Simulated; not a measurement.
# P2Sr2Ag2, a composed functional: a self-consistent calculation at fixed positions

Program: an electronic-structure code (development build), plane waves with its own PAW datasets. The cell is strained, with displaced atoms. It was generated, and needn't be a real material.

## Input

Lengths are in Å, energies in eV and positions fractional. Keys for the starting density, mixing and convergence are left out.

```yaml
crystal:
  lattice:
    - [4.480891, -0.001537, -0.004389]
    - [-2.241776, 3.881872, -0.022553]
    - [-0.008193, -0.053341, 8.358324]
  atoms:
    - { symbol: P, position: [0.311789, 0.665074, 0.263396] }
    - { symbol: P, position: [0.64379, 0.313519, 0.758032] }
    - { symbol: Sr, position: [0.995048, 0.010737, 0.004053] }
    - { symbol: Sr, position: [0.020819, 0.052085, 0.492762] }
    - { symbol: Ag, position: [0.356344, 0.676329, 0.742382] }
    - { symbol: Ag, position: [0.638003, 0.333982, 0.246622] }
kpoints:
  mp_grid: { grid: [5, 5, 2], shift: [0.0, 0.5, 0.5] }
magnetization:
  spin_polarized: false
scf:
  occupations: { method: fermi_dirac }
  lower_state_search: "off"
hamiltonian:
  pseudopotentials: { kind: paw }
  xc: { exchange: { rpw86: 0.46, slater: 0.54 }, correlation: lda }
basis:
  ecutwfc: 420
```

## Result

- Free energy: -23694.1716 eV per cell, -3949.0286 eV per atom (its zero depends on the PAW datasets)
- Energy extrapolated to zero smearing: -23694.1703 eV per cell
- Valence electrons: 68
- k-points at the start of the run: 25
- Spin: not polarised

Electrons near each atom are the smooth valence density's integral over a sphere (radii in Å: P 1.39, Sr 1.40, Ag 1.40). The spheres may overlap, only waves up to 11 Å⁻¹ are summed, and the values aren't ionic charges.

| Atom | Electrons |
|---|---|
| P 1 | 4.50 |
| P 2 | 4.49 |
| Sr 3 | 8.01 |
| Sr 4 | 8.04 |
| Ag 5 | 18.18 |
| Ag 6 | 18.18 |

Long-wave Fourier components of the smooth valence density, as the integral over the cell of the density times exp(-iG·r), in electrons:

| h k l | d, Å | Re | Im |
|---|---|---|---|
| 0 0 1 | 8.358 | -0.63 | -0.60 |
| 0 0 2 | 4.179 | -23.8 | -1.01 |
| 1 -1 0 | 3.882 | -2.51 | 0.98 |
| 0 1 0 | 3.881 | -4.96 | -2.07 |
| 1 0 0 | 3.880 | -9.63 | -1.35 |
| 0 1 -1 | 3.537 | 20.8 | -0.50 |
| 1 0 -1 | 3.530 | -17.1 | 2.55 |
| 1 -1 1 | 3.527 | -21.3 | -3.10 |
| 1 -1 -1 | 3.514 | 21.9 | -0.34 |
| 1 0 1 | 3.508 | 17.6 | 1.36 |
| 0 1 1 | 3.503 | -19.7 | 0.95 |
| 0 1 -2 | 2.862 | 20.8 | -2.63 |
| 1 0 -2 | 2.855 | 25.9 | -0.99 |
| 1 -1 2 | 2.851 | 19.9 | 2.49 |

This state isn't known to be the ground state.
